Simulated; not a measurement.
# Ni2Cs2Cl6, a composed functional: a self-consistent calculation at fixed positions

Program: an electronic-structure code (development build), plane waves with its own PAW datasets. The cell is a known structure type with other elements put in, at an estimated volume. It was generated, and needn't be a real material.

## Input

Lengths are in Å, energies in eV and positions fractional. Keys for the starting density, mixing and convergence are left out.

```yaml
crystal:
  lattice:
    - [0.0, 7.32731653, 0.0]
    - [7.32731653, 0.0, 0.0]
    - [3.66365777, 3.66365777, -5.31695086]
  atoms:
    - { symbol: Ni, position: [0.0, 0.0, 0.0] }
    - { symbol: Ni, position: [0.5, 0.5, 0.0] }
    - { symbol: Cs, position: [0.75, 0.25, 0.5] }
    - { symbol: Cs, position: [0.25, 0.75, 0.5] }
    - { symbol: Cl, position: [0.288, 0.288, 0.424] }
    - { symbol: Cl, position: [0.712, 0.712, 0.576] }
    - { symbol: Cl, position: [0.228, 0.228, 0.0] }
    - { symbol: Cl, position: [0.228, 0.772, 0.0] }
    - { symbol: Cl, position: [0.772, 0.772, 0.0] }
    - { symbol: Cl, position: [0.772, 0.228, 0.0] }
kpoints:
  mp_grid: { grid: [3, 3, 4], shift: [0.0, 0.0, 0.0] }
magnetization:
  spin_polarized: false
scf:
  occupations: { method: tetrahedron }
  lower_state_search: "off"
hamiltonian:
  pseudopotentials: { kind: paw }
  xc:
    exchange: { pbe: { weight: 1.0, kappa: 0.911, mu: 0.1775 } }
    correlation: lda
basis:
  ecutwfc: 420
```

## Result

- Free energy: -29643.5238 eV per cell, -2964.3524 eV per atom (its zero depends on the PAW datasets)
- Valence electrons: 96
- k-points at the start of the run: 14
- Spin: not polarised

Electrons near each atom are the smooth valence density's integral over a sphere (radii in Å: Ni 1.38, Cs 1.40, Cl 1.28). The spheres may overlap, only waves up to 11 Å⁻¹ are summed, and the values aren't ionic charges.

| Atom | Electrons |
|---|---|
| Ni 1 | 17.21 |
| Ni 2 | 17.13 |
| Cs 3 | 6.68 |
| Cs 4 | 6.68 |
| Cl 5 | 6.23 |
| Cl 6 | 6.23 |
| Cl 7 | 6.19 |
| Cl 8 | 6.19 |
| Cl 9 | 6.19 |
| Cl 10 | 6.19 |

Long-wave Fourier components of the smooth valence density, as the integral over the cell of the density times exp(-iG·r), in electrons:

| h k l | d, Å | Re | Im |
|---|---|---|---|
| 0 1 0 | 6.034 | 0.47 | 0.00 |
| 0 1 1 | 6.034 | 0.47 | 0.00 |
| 1 0 0 | 6.034 | 0.47 | 0.00 |
| 1 0 1 | 6.034 | 0.47 | 0.00 |
| 0 0 1 | 5.317 | 32.7 | 0.00 |
| 1 1 1 | 5.181 | 31.7 | 0.00 |
| 1 -1 0 | 5.181 | 31.7 | 0.00 |
| 1 1 0 | 3.711 | 30.1 | 0.00 |
| 1 1 2 | 3.711 | 30.1 | 0.00 |
| 1 -1 1 | 3.711 | 30.1 | 0.00 |
| 1 -1 -1 | 3.711 | 30.1 | 0.00 |
| 0 2 1 | 3.664 | 29.3 | 0.00 |
| 2 0 1 | 3.664 | 29.3 | 0.00 |
| 0 1 -1 | 3.191 | 7.29 | 0.00 |

This state isn't known to be the ground state. Spin polarisation was switched off, and a magnetic state may lie much lower.
